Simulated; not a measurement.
# FeO3Sr, r2SCAN +U: a self-consistent calculation at fixed positions

Program: an electronic-structure code (development build), plane waves with its own PAW datasets. The cell is a known structure type with other elements put in, at an estimated volume. It was generated, and needn't be a real material.

## Input

Lengths are in Å, energies in eV and positions fractional. Keys for the starting density, mixing and convergence are left out.

```yaml
crystal:
  lattice:
    - [3.8814762, 0.0, 0.0]
    - [0.0, 3.8814762, 0.0]
    - [0.0, 0.0, 3.8814762]
  atoms:
    - { symbol: Fe, position: [0.0, 0.0, 0.0], spin: 4.0 }
    - { symbol: O, position: [0.5, 0.0, 0.0] }
    - { symbol: O, position: [0.0, 0.5, 0.0] }
    - { symbol: O, position: [0.0, 0.0, 0.5] }
    - { symbol: Sr, position: [0.5, 0.5, 0.5] }
kpoints:
  mp_grid: { grid: [5, 5, 5], shift: [0.5, 0.5, 0.5] }
magnetization:
  spin_polarized: true
scf:
  occupations: { method: gaussian, width: 0.012 }
hamiltonian:
  pseudopotentials: { kind: paw }
  xc: r2scan
  hubbard:
    projectors: all-electron-ortho-atomic
    sites: [{ species: Fe, l: d, u_eff: 5.14 }]
basis:
  ecutwfc: 500
```

## Result

- Free energy: -9747.6903 eV per cell, -1949.5381 eV per atom (its zero depends on the PAW datasets)
- Energy extrapolated to zero smearing: -9747.6902 eV per cell
- Valence electrons: 44
- k-points at the start of the run: 10
- Spin: collinear
- Total spin moment of the cell: about 4.2 μB

Electrons near each atom are the smooth valence density's integral over a sphere (radii in Å: Fe 1.40, O 0.95, Sr 1.40). The spheres may overlap, only waves up to 11 Å⁻¹ are summed, and the values aren't ionic charges. The spin moments are the program's own, from other spheres that don't overlap.

| Atom | Electrons | Spin moment, μB |
|---|---|---|
| Fe 1 | 16.29 | 3.77 |
| O 2 | 5.72 | 0.04 |
| O 3 | 5.72 | 0.04 |
| O 4 | 5.72 | 0.04 |
| Sr 5 | 8.05 | 0.00 |

Eigenvalues of the Hubbard occupation matrices (spin up; spin down):

- Fe 1 3d: 0.92 0.92 1.00 1.00 1.00; 0.12 0.12 0.12 0.26 0.26

Long-wave Fourier components of the smooth valence density, as its integral over the cell times exp(-iG·r), in electrons:

| h k l | d, Å | Re | Im |
|---|---|---|---|
| 0 0 1 | 3.881 | 11.6 | 0.00 |
| 0 1 0 | 3.881 | 11.6 | 0.00 |
| 1 0 0 | 3.881 | 11.6 | 0.00 |
| 0 1 1 | 2.745 | 10.4 | 0.00 |
| 0 1 -1 | 2.745 | 10.4 | 0.00 |
| 1 0 1 | 2.745 | 10.4 | 0.00 |
| 1 0 -1 | 2.745 | 10.4 | 0.00 |
| 1 1 0 | 2.745 | 10.4 | 0.00 |
| 1 -1 0 | 2.745 | 10.4 | 0.00 |
| 1 1 1 | 2.241 | -4.36 | 0.00 |
| 1 1 -1 | 2.241 | -4.36 | 0.00 |
| 1 -1 1 | 2.241 | -4.36 | 0.00 |
| 1 -1 -1 | 2.241 | -4.36 | 0.00 |
| 0 0 2 | 1.941 | 18.9 | 0.00 |

This state isn't known to be the ground state.
